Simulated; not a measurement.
# B4La2Ni5, LDA: a self-consistent calculation at fixed positions

Program: an electronic-structure code (development build), plane waves with its own PAW datasets. The cell is strained, with displaced atoms. It was generated, and needn't be a real material.

## Input

Lengths are in Å, energies in eV and positions fractional. Keys for the starting density, mixing and convergence are left out.

```yaml
crystal:
  lattice:
    - [-0.011659, 5.256713, 0.002977]
    - [4.962091, -2.639416, 0.028174]
    - [0.952382, 2.622941, -5.601211]
  atoms:
    - { symbol: B, position: [0.401756, 0.621851, 0.829525] }
    - { symbol: B, position: [0.588528, 0.385862, 0.185807] }
    - { symbol: La, position: [0.084306, 0.806725, 0.64723] }
    - { symbol: La, position: [0.915257, 0.171173, 0.349054] }
    - { symbol: Ni, position: [0.45862, 0.294531, 0.859802] }
    - { symbol: Ni, position: [0.047988, 0.715329, 0.119627] }
    - { symbol: Ni, position: [0.53717, 0.71845, 0.157126] }
    - { symbol: Ni, position: [0.969819, 0.28607, 0.866214] }
    - { symbol: Ni, position: [0.486491, 0.489703, 0.4838] }
    - { symbol: B, position: [0.462641, 0.065393, 0.131392] }
    - { symbol: B, position: [0.565751, 0.970442, 0.851773] }
kpoints:
  mp_grid: { grid: [4, 4, 3], shift: [0.5, 0.5, 0.5] }
magnetization:
  spin_polarized: false
scf:
  occupations: { method: fermi_dirac }
  lower_state_search: "off"
hamiltonian:
  pseudopotentials: { kind: paw }
  xc: lda
basis:
  ecutwfc: 420
```

## Result

- Free energy: -41622.5394 eV per cell, -3783.8672 eV per atom (its zero depends on the PAW datasets)
- Energy extrapolated to zero smearing: -41622.4495 eV per cell
- Valence electrons: 124
- k-points at the start of the run: 24
- Spin: not polarised

Electrons near each atom are the smooth valence density's integral over a sphere (radii in Å: B 1.15, La 1.40, Ni 1.38). The spheres may overlap, only waves up to 11 Å⁻¹ are summed, and the values aren't ionic charges.

| Atom | Electrons |
|---|---|
| B 1 | 2.97 |
| B 2 | 3.23 |
| La 3 | 8.27 |
| La 4 | 8.28 |
| Ni 5 | 17.95 |
| Ni 6 | 17.92 |
| Ni 7 | 17.93 |
| Ni 8 | 17.96 |
| Ni 9 | 18.03 |
| B 10 | 3.20 |
| B 11 | 3.15 |

Long-wave Fourier components of the smooth valence density, as its integral over the cell times exp(-iG·r), in electrons:

| h k l | d, Å | Re | Im |
|---|---|---|---|
| 0 0 1 | 5.608 | 22.0 | -1.76 |
| 0 1 0 | 4.890 | -23.8 | -0.70 |
| 1 -1 0 | 4.410 | 12.4 | 1.91 |
| 1 0 1 | 4.393 | 15.0 | 3.33 |
| 1 -1 1 | 4.173 | -10.5 | -2.60 |
| 1 0 0 | 4.164 | -11.8 | -3.13 |
| 0 1 1 | 4.024 | 37.3 | 0.60 |
| 0 1 -1 | 3.421 | -28.2 | 0.15 |
| 1 -1 -1 | 3.029 | -20.0 | -0.25 |
| 1 0 2 | 3.021 | -9.86 | -5.82 |
| 1 -1 2 | 2.806 | -1.49 | 1.36 |
| 1 0 -1 | 2.805 | 5.83 | -3.86 |
| 0 0 2 | 2.804 | 0.26 | 3.50 |
| 1 -2 0 | 2.787 | -20.7 | 4.23 |

This state isn't known to be the ground state.
